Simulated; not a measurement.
# H2F2, a composed functional: a self-consistent calculation at fixed positions

Program: an electronic-structure code (development build), plane waves with its own PAW datasets. The cell is a known structure type with other elements put in, at an estimated volume. It was generated, and needn't be a real material.

## Input

Lengths are in Å, energies in eV and positions fractional. Keys for the starting density, mixing and convergence are left out.

```yaml
crystal:
  lattice:
    - [2.23391, 0.0, 0.0]
    - [0.0, 2.896877, 0.0]
    - [0.0, 0.0, 4.943427]
  atoms:
    - { symbol: H, position: [0.0, 0.5, 0.449] }
    - { symbol: H, position: [0.5, 0.0, 0.551] }
    - { symbol: F, position: [0.0, 0.0, 0.223] }
    - { symbol: F, position: [0.5, 0.5, 0.777] }
kpoints:
  mp_grid: { grid: [6, 4, 3], shift: [0, 0, 0] }
magnetization:
  spin_polarized: false
scf:
  occupations: { method: gaussian, width: 0.0177 }
hamiltonian:
  pseudopotentials: { kind: paw }
  xc:
    exchange: hjs_pbesol
    correlation: pbesol
    exx: { coeff: 0.312, omega: 0.254 }
basis:
  ecutwfc: 420
```

## Result

The hybrid ran on the mesh above. Its free energy and density were then corrected to a 8×6×4 mesh, by adding the change that a PBEsol run showed between the two meshes.

- Free energy: -1630.3572 eV per cell, -407.5893 eV per atom (its zero depends on the PAW datasets)
- Valence electrons: 16
- k-points at the start of the run: 24
- Spin: not polarised

Electrons near each atom are the smooth valence density's integral over a sphere (radii in Å: H 0.66, F 0.96). The spheres may overlap, only waves up to 11 Å⁻¹ are summed, and the values aren't ionic charges.

| Atom | Electrons |
|---|---|
| H 1 | 0.28 |
| H 2 | 0.28 |
| F 3 | 6.53 |
| F 4 | 6.53 |

Long-wave Fourier components of the smooth valence density, as its integral over the cell times exp(-iG·r), in electrons:

| h k l | d, Å | Re | Im |
|---|---|---|---|
| 0 0 1 | 4.943 | 1.00 | 0.00 |
| 0 1 1 | 2.499 | 0.00 | -9.36 |
| 0 1 -1 | 2.499 | 0.00 | 9.36 |
| 0 0 2 | 2.472 | -8.65 | 0.00 |
| 1 0 1 | 2.036 | 0.00 | -7.97 |
| 1 0 -1 | 2.036 | 0.00 | 7.97 |
| 0 1 2 | 1.880 | 0.00 | -2.53 |
| 0 1 -2 | 1.880 | 0.00 | 2.53 |
| 1 1 0 | 1.769 | 6.40 | 0.00 |
| 1 -1 0 | 1.769 | 6.40 | 0.00 |
| 1 1 1 | 1.666 | 1.25 | 0.00 |
| 1 1 -1 | 1.666 | 1.25 | 0.00 |
| 1 -1 1 | 1.666 | 1.25 | 0.00 |
| 1 -1 -1 | 1.666 | 1.25 | 0.00 |

This state isn't known to be the ground state.
